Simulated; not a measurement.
# Cs2Cr2Cl6, a composed functional: a self-consistent calculation at fixed positions

Program: an electronic-structure code (development build), plane waves with its own PAW datasets. The cell matches entry 1524914 of the Crystallography Open Database, at 1.017 times its volume per atom.

## Input

Lengths are in Å, energies in eV and positions fractional. Keys for the starting density, mixing and convergence are left out.

```yaml
crystal:
  lattice:
    - [3.648976, 6.320212, 0.0]
    - [-3.648976, 6.320212, 0.0]
    - [0.0, 0.0, 6.259985]
  atoms:
    - { symbol: Cs, position: [0.3333, 0.3334, 0.75] }
    - { symbol: Cs, position: [0.6666, 0.6667, 0.25] }
    - { symbol: Cr, position: [0.0, 0.0, 0.0014] }
    - { symbol: Cr, position: [0.0, 0.0, 0.5014] }
    - { symbol: Cl, position: [0.1572, 0.6856, 0.2772] }
    - { symbol: Cl, position: [0.3144, 0.8428, 0.7772] }
    - { symbol: Cl, position: [0.1572, 0.1572, 0.2772] }
    - { symbol: Cl, position: [0.8428, 0.3144, 0.7772] }
    - { symbol: Cl, position: [0.6856, 0.1572, 0.2772] }
    - { symbol: Cl, position: [0.8428, 0.8428, 0.7772] }
kpoints:
  mp_grid: { grid: [2, 2, 2], shift: [0, 0, 0] }
magnetization:
  spin_polarized: false
scf:
  occupations: { method: gaussian, width: 0.1689 }
hamiltonian:
  pseudopotentials: { kind: paw }
  xc:
    exchange: pbe
    correlation: pbe
    exx: { coeff: 0.323, omega: 0.232 }
basis:
  ecutwfc: 420
```

## Result

The hybrid ran on the mesh above. Its free energy and density were then corrected to a 3×3×3 mesh, by adding the change that a PBE run showed between the two meshes.

- Free energy: -24600.9578 eV per cell, -2460.0958 eV per atom (its zero depends on the PAW datasets)
- Valence electrons: 88
- k-points at the start of the run: 6
- Spin: not polarised

Electrons near each atom are the smooth valence density's integral over a sphere (radii in Å: Cs 1.40, Cr 1.40, Cl 1.28). The spheres may overlap, only waves up to 11 Å⁻¹ are summed, and the values aren't ionic charges.

| Atom | Electrons |
|---|---|
| Cs 1 | 6.68 |
| Cs 2 | 6.68 |
| Cr 3 | 12.97 |
| Cr 4 | 12.97 |
| Cl 5 | 6.26 |
| Cl 6 | 6.26 |
| Cl 7 | 6.26 |
| Cl 8 | 6.26 |
| Cl 9 | 6.26 |
| Cl 10 | 6.26 |

Long-wave Fourier components of the smooth valence density, as its integral over the cell times exp(-iG·r), in electrons:

| h k l | d, Å | Re | Im |
|---|---|---|---|
| 1 1 0 | 6.320 | 26.8 | 0.00 |
| 0 1 0 | 6.320 | 26.8 | 0.00 |
| 1 0 0 | 6.320 | 26.8 | 0.00 |
| 1 1 1 | 4.448 | -1.38 | -1.34 |
| 1 1 -1 | 4.448 | 1.38 | -1.34 |
| 0 1 1 | 4.448 | 1.38 | 1.34 |
| 0 1 -1 | 4.448 | -1.38 | 1.35 |
| 1 0 1 | 4.448 | 1.38 | 1.35 |
| 1 0 -1 | 4.448 | -1.38 | 1.34 |
| 1 2 0 | 3.649 | 20.3 | 0.00 |
| 2 1 0 | 3.649 | 20.3 | 0.00 |
| 1 -1 0 | 3.649 | 20.3 | 0.01 |
| 2 2 0 | 3.160 | 4.66 | 0.00 |
| 0 2 0 | 3.160 | 4.66 | 0.00 |

This state isn't known to be the ground state.
